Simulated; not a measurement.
# GaGe6, r2SCAN with spin-orbit coupling: a self-consistent calculation at fixed positions

Program: an electronic-structure code (development build), plane waves with its own PAW datasets. The cell is a known structure type with other elements put in, at an estimated volume. It was generated, and needn't be a real material.

## Input

Lengths are in Å, energies in eV and positions fractional. Keys for the starting density, mixing and convergence are left out.

```yaml
crystal:
  lattice:
    - [5.058287, 0.0, 0.0]
    - [0.0, 5.058287, 0.0]
    - [0.0, 0.0, 5.058287]
  atoms:
    - { symbol: Ga, position: [0.0, 0.0, 0.0] }
    - { symbol: Ge, position: [0.2043, 0.5, 0.5] }
    - { symbol: Ge, position: [0.5, 0.2043, 0.5] }
    - { symbol: Ge, position: [0.7957, 0.5, 0.5] }
    - { symbol: Ge, position: [0.5, 0.7957, 0.5] }
    - { symbol: Ge, position: [0.5, 0.5, 0.2043] }
    - { symbol: Ge, position: [0.5, 0.5, 0.7957] }
kpoints:
  mp_grid: { grid: [4, 4, 4], shift: [0.5, 0.5, 0.5] }
magnetization:
  noncollinear: true
  spin_orbit: true
scf:
  occupations: { method: fermi_dirac }
hamiltonian:
  pseudopotentials: { kind: paw_fr }
  xc: r2scan
basis:
  ecutwfc: 500
```

## Result

- Free energy: -29565.8773 eV per cell, -4223.6968 eV per atom (its zero depends on the PAW datasets)
- Energy extrapolated to zero smearing: -29565.7758 eV per cell
- Valence electrons: 97
- k-points at the start of the run: 4
- Spin: spinor wavefunctions, with every site's spin moment under 0.01 μB

Electrons near each atom are the smooth valence density's integral over a sphere (radii in Å: Ga 1.40, Ge 1.40). The spheres may overlap, only waves up to 11 Å⁻¹ are summed, and the values aren't ionic charges.

| Atom | Electrons |
|---|---|
| Ga 1 | 11.67 |
| Ge 2 | 14.66 |
| Ge 3 | 14.66 |
| Ge 4 | 14.66 |
| Ge 5 | 14.66 |
| Ge 6 | 14.66 |
| Ge 7 | 14.66 |

Long-wave Fourier components of the smooth valence density, as its integral over the cell times exp(-iG·r), in electrons:

| h k l | d, Å | Re | Im |
|---|---|---|---|
| 0 0 1 | 5.058 | -30.1 | 0.00 |
| 0 1 0 | 5.058 | -30.1 | 0.00 |
| 1 0 0 | 5.058 | -30.1 | 0.00 |
| 0 1 1 | 3.577 | 19.0 | 0.00 |
| 0 1 -1 | 3.577 | 19.0 | 0.00 |
| 1 0 1 | 3.577 | 19.0 | 0.00 |
| 1 0 -1 | 3.577 | 19.0 | 0.00 |
| 1 1 0 | 3.577 | 19.0 | 0.00 |
| 1 -1 0 | 3.577 | 19.0 | 0.00 |
| 1 1 1 | 2.920 | 25.0 | 0.00 |
| 1 1 -1 | 2.920 | 25.0 | 0.00 |
| 1 -1 1 | 2.920 | 25.0 | 0.00 |
| 1 -1 -1 | 2.920 | 25.0 | 0.00 |
| 0 0 2 | 2.529 | 28.6 | 0.00 |

This state isn't known to be the ground state.
